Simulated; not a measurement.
# CdO, a composed functional: a self-consistent calculation at fixed positions

Program: an electronic-structure code (development build), plane waves with its own PAW datasets. The cell matches entry 9006684 of the Crystallography Open Database, at 1.015 times its volume per atom.

## Input

Lengths are in Å, energies in eV and positions fractional. Keys for the starting density, mixing and convergence are left out.

```yaml
crystal:
  lattice:
    - [0.0, 2.35911846, 2.35911846]
    - [2.35911846, 0.0, 2.35911846]
    - [2.35911846, 2.35911846, 0.0]
  atoms:
    - { symbol: Cd, position: [0.0, 0.0, 0.0] }
    - { symbol: O, position: [0.5, 0.5, 0.5] }
kpoints:
  mp_grid: { grid: [4, 4, 4], shift: [0, 0, 0] }
magnetization:
  spin_polarized: false
scf:
  occupations: { method: fermi_dirac }
hamiltonian:
  pseudopotentials: { kind: paw }
  xc:
    exchange: pbe
    correlation: pbe
    exx: { coeff: 0.224, omega: 0.337 }
basis:
  ecutwfc: 420
```

## Result

The hybrid ran on the mesh above. Its free energy and density were then corrected to a 7×7×7 mesh, by adding the change that a PBE run showed between the two meshes.

- Free energy: -8824.4257 eV per cell, -4412.2128 eV per atom (its zero depends on the PAW datasets)
- Valence electrons: 26
- k-points at the start of the run: 8
- Spin: not polarised

Electrons near each atom are the smooth valence density's integral over a sphere (radii in Å: Cd 1.40, O 0.95). The spheres may overlap, only waves up to 11 Å⁻¹ are summed, and the values aren't ionic charges.

| Atom | Electrons |
|---|---|
| Cd 1 | 18.67 |
| O 2 | 5.62 |

Long-wave Fourier components of the smooth valence density, as its integral over the cell times exp(-iG·r), in electrons:

| h k l | d, Å | Re | Im |
|---|---|---|---|
| 0 0 1 | 2.724 | 8.37 | 0.00 |
| 0 1 0 | 2.724 | 8.37 | 0.00 |
| 1 0 0 | 2.724 | 8.37 | 0.00 |
| 1 1 1 | 2.724 | 8.37 | 0.00 |
| 0 1 1 | 2.359 | 14.9 | 0.00 |
| 1 0 1 | 2.359 | 14.9 | 0.00 |
| 1 1 0 | 2.359 | 14.9 | 0.00 |
| 0 1 -1 | 1.668 | 9.39 | 0.00 |
| 1 0 -1 | 1.668 | 9.39 | 0.00 |
| 1 1 2 | 1.668 | 9.39 | 0.00 |
| 1 2 1 | 1.668 | 9.39 | 0.00 |
| 1 -1 0 | 1.668 | 9.39 | 0.00 |
| 2 1 1 | 1.668 | 9.39 | 0.00 |
| 0 1 2 | 1.423 | 3.78 | 0.00 |

This state isn't known to be the ground state.
